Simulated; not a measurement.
# Ni2F12Pd2, a composed functional: a self-consistent calculation at fixed positions

Program: an electronic-structure code (development build), plane waves with its own PAW datasets. The cell is a slab in vacuum. It was generated, and needn't be a real material.

## Input

Lengths are in Å, energies in eV and positions fractional. Keys for the starting density, mixing and convergence are left out.

```yaml
crystal:
  lattice:
    - [5.382145, 0.0, 0.0]
    - [0.141643, 5.10732, 0.0]
    - [0.0, 0.0, 22.9647773]
  atoms:
    - { symbol: Ni, position: [0.772466, 0.161509, 0.45119561] }
    - { symbol: Ni, position: [0.21246, 0.688652, 0.61743555] }
    - { symbol: F, position: [0.997756, 0.809427, 0.41847402] }
    - { symbol: F, position: [0.398435, 0.360397, 0.59305434] }
    - { symbol: F, position: [0.774585, 0.321859, 0.37013205] }
    - { symbol: F, position: [0.197296, 0.806405, 0.53124348] }
    - { symbol: F, position: [0.091069, 0.398349, 0.47501084] }
    - { symbol: F, position: [0.550353, 0.876438, 0.62986796] }
    - { symbol: F, position: [0.550224, 0.44787, 0.47443946] }
    - { symbol: F, position: [0.998235, 0.98622, 0.62686862] }
    - { symbol: F, position: [0.320027, 0.542975, 0.37766079] }
    - { symbol: F, position: [0.752269, 0.06604, 0.53265806] }
    - { symbol: F, position: [0.505315, 0.982334, 0.43303098] }
    - { symbol: F, position: [0.894242, 0.465572, 0.58169308] }
    - { symbol: Pd, position: [0.261342, 0.665325, 0.45110397] }
    - { symbol: Pd, position: [0.694523, 0.203149, 0.61434151] }
kpoints:
  mp_grid: { grid: [4, 4, 1], shift: [0.0, 0.5, 0.0] }
magnetization:
  spin_polarized: false
scf:
  occupations: { method: methfessel_paxton, width: 0.0199 }
  lower_state_search: "off"
hamiltonian:
  pseudopotentials: { kind: paw }
  xc: { exchange: { b88: 0.75, slater: 0.25 }, correlation: lyp }
efield:
  axis: 3
  dipole_correction: true
basis:
  ecutwfc: 420
```

## Result

- Free energy: -35157.4676 eV per cell, -2197.3417 eV per atom (its zero depends on the PAW datasets)
- Energy extrapolated to zero smearing: -35157.4675 eV per cell
- Valence electrons: 156
- k-points at the start of the run: 8
- Spin: not polarised

Electrons near each atom are the smooth valence density's integral over a sphere (radii in Å: Ni 1.38, F 0.96, Pd 1.40). The spheres may overlap, only waves up to 11 Å⁻¹ are summed, and the values aren't ionic charges.

| Atom | Electrons |
|---|---|
| Ni 1 | 17.76 |
| Ni 2 | 17.30 |
| F 3 | 6.73 |
| F 4 | 6.72 |
| F 5 | 6.48 |
| F 6 | 6.64 |
| F 7 | 6.75 |
| F 8 | 6.69 |
| F 9 | 6.68 |
| F 10 | 6.71 |
| F 11 | 6.62 |
| F 12 | 6.65 |
| F 13 | 6.67 |
| F 14 | 6.65 |
| Pd 15 | 18.57 |
| Pd 16 | 17.93 |

Long-wave Fourier components of the smooth valence density, as its integral over the cell times exp(-iG·r), in electrons:

| h k l | d, Å | Re | Im |
|---|---|---|---|
| 0 0 1 | 22.965 | -132 | 14.6 |
| 0 0 2 | 11.482 | 71.8 | -16.9 |
| 0 0 3 | 7.655 | -5.38 | 2.32 |
| 0 0 4 | 5.741 | -38.1 | 23.1 |
| 1 0 0 | 5.380 | -0.37 | 1.50 |
| 1 0 1 | 5.238 | 0.10 | -1.21 |
| 1 0 -1 | 5.238 | -0.61 | -0.84 |
| 0 1 0 | 5.107 | -3.50 | -1.34 |
| 0 1 1 | 4.986 | 0.83 | 8.92 |
| 0 1 -1 | 4.986 | 5.63 | -5.61 |
| 1 0 2 | 4.872 | 1.47 | -0.08 |
| 1 0 -2 | 4.872 | 1.83 | 0.17 |
| 0 1 2 | 4.667 | -0.40 | -11.0 |
| 0 1 -2 | 4.667 | -4.30 | 6.15 |

This state isn't known to be the ground state.
